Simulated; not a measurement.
# Cr2O6Sr2, PBE +U: a self-consistent calculation at fixed positions

Program: an electronic-structure code (development build), plane waves with its own PAW datasets. The cell is a known structure type with other elements put in, at an estimated volume. It was generated, and needn't be a real material.

## Input

Lengths are in Å, energies in eV and positions fractional. Keys for the starting density, mixing and convergence are left out.

```yaml
crystal:
  lattice:
    - [0.0, 3.80687049, 3.80687049]
    - [3.80687049, 0.0, 3.80687049]
    - [3.80687049, 3.80687049, 0.0]
  atoms:
    - { symbol: Cr, position: [0.0, 0.0, 0.0], spin: 2.0 }
    - { symbol: Cr, position: [0.5, 0.5, 0.5], spin: 2.0 }
    - { symbol: O, position: [0.75, 0.25, 0.25] }
    - { symbol: O, position: [0.25, 0.75, 0.75] }
    - { symbol: O, position: [0.25, 0.75, 0.25] }
    - { symbol: O, position: [0.75, 0.25, 0.75] }
    - { symbol: O, position: [0.25, 0.25, 0.75] }
    - { symbol: O, position: [0.75, 0.75, 0.25] }
    - { symbol: Sr, position: [0.25, 0.25, 0.25] }
    - { symbol: Sr, position: [0.75, 0.75, 0.75] }
kpoints:
  mp_grid: { grid: [4, 4, 4], shift: [0.0, 0.0, 0.0] }
magnetization:
  spin_polarized: true
scf:
  occupations: { method: fermi_dirac, width: 0.0692 }
hamiltonian:
  pseudopotentials: { kind: paw }
  xc: pbe
  hubbard:
    projectors: all-electron-ortho-atomic
    sites: [{ species: Cr, l: d, u_eff: 5.46 }]
basis:
  ecutwfc: 420
```

## Result

- Free energy: -17248.0194 eV per cell, -1724.8019 eV per atom (its zero depends on the PAW datasets)
- Energy extrapolated to zero smearing: -17247.9548 eV per cell
- Valence electrons: 84
- k-points at the start of the run: 8
- Spin: collinear
- Total spin moment of the cell: about 4.0 μB

Electrons near each atom are the smooth valence density's integral over a sphere (radii in Å: Cr 1.40, O 0.95, Sr 1.40). The spheres may overlap, only waves up to 11 Å⁻¹ are summed, and the values aren't ionic charges. The spin moments are the program's own, from other spheres that don't overlap.

| Atom | Electrons | Spin moment, μB |
|---|---|---|
| Cr 1 | 14.74 | 2.05 |
| Cr 2 | 14.74 | 2.05 |
| O 3 | 5.75 | -0.16 |
| O 4 | 5.75 | -0.16 |
| O 5 | 5.75 | -0.16 |
| O 6 | 5.75 | -0.16 |
| O 7 | 5.75 | -0.16 |
| O 8 | 5.75 | -0.16 |
| Sr 9 | 8.12 | 0.00 |
| Sr 10 | 8.12 | 0.00 |

Long-wave Fourier components of the smooth valence density, as its integral over the cell times exp(-iG·r), in electrons:

| h k l | d, Å | Re | Im |
|---|---|---|---|
| 0 1 1 | 3.807 | 19.2 | 0.00 |
| 1 0 1 | 3.807 | 19.2 | 0.00 |
| 1 1 0 | 3.807 | 19.2 | 0.00 |
| 1 -1 0 | 2.692 | 16.8 | 0.00 |
| 0 1 -1 | 2.692 | 16.8 | 0.00 |
| 1 0 -1 | 2.692 | 16.8 | 0.00 |
| 1 2 1 | 2.692 | 16.8 | 0.00 |
| 2 1 1 | 2.692 | 16.8 | 0.00 |
| 1 1 2 | 2.692 | 16.8 | 0.00 |
| 0 2 0 | 2.198 | -11.9 | 0.00 |
| 2 0 0 | 2.198 | -11.9 | 0.00 |
| 0 0 2 | 2.198 | -11.9 | 0.00 |
| 2 2 2 | 2.198 | -11.9 | 0.00 |
| 0 2 2 | 1.903 | 33.3 | 0.00 |

This state isn't known to be the ground state.
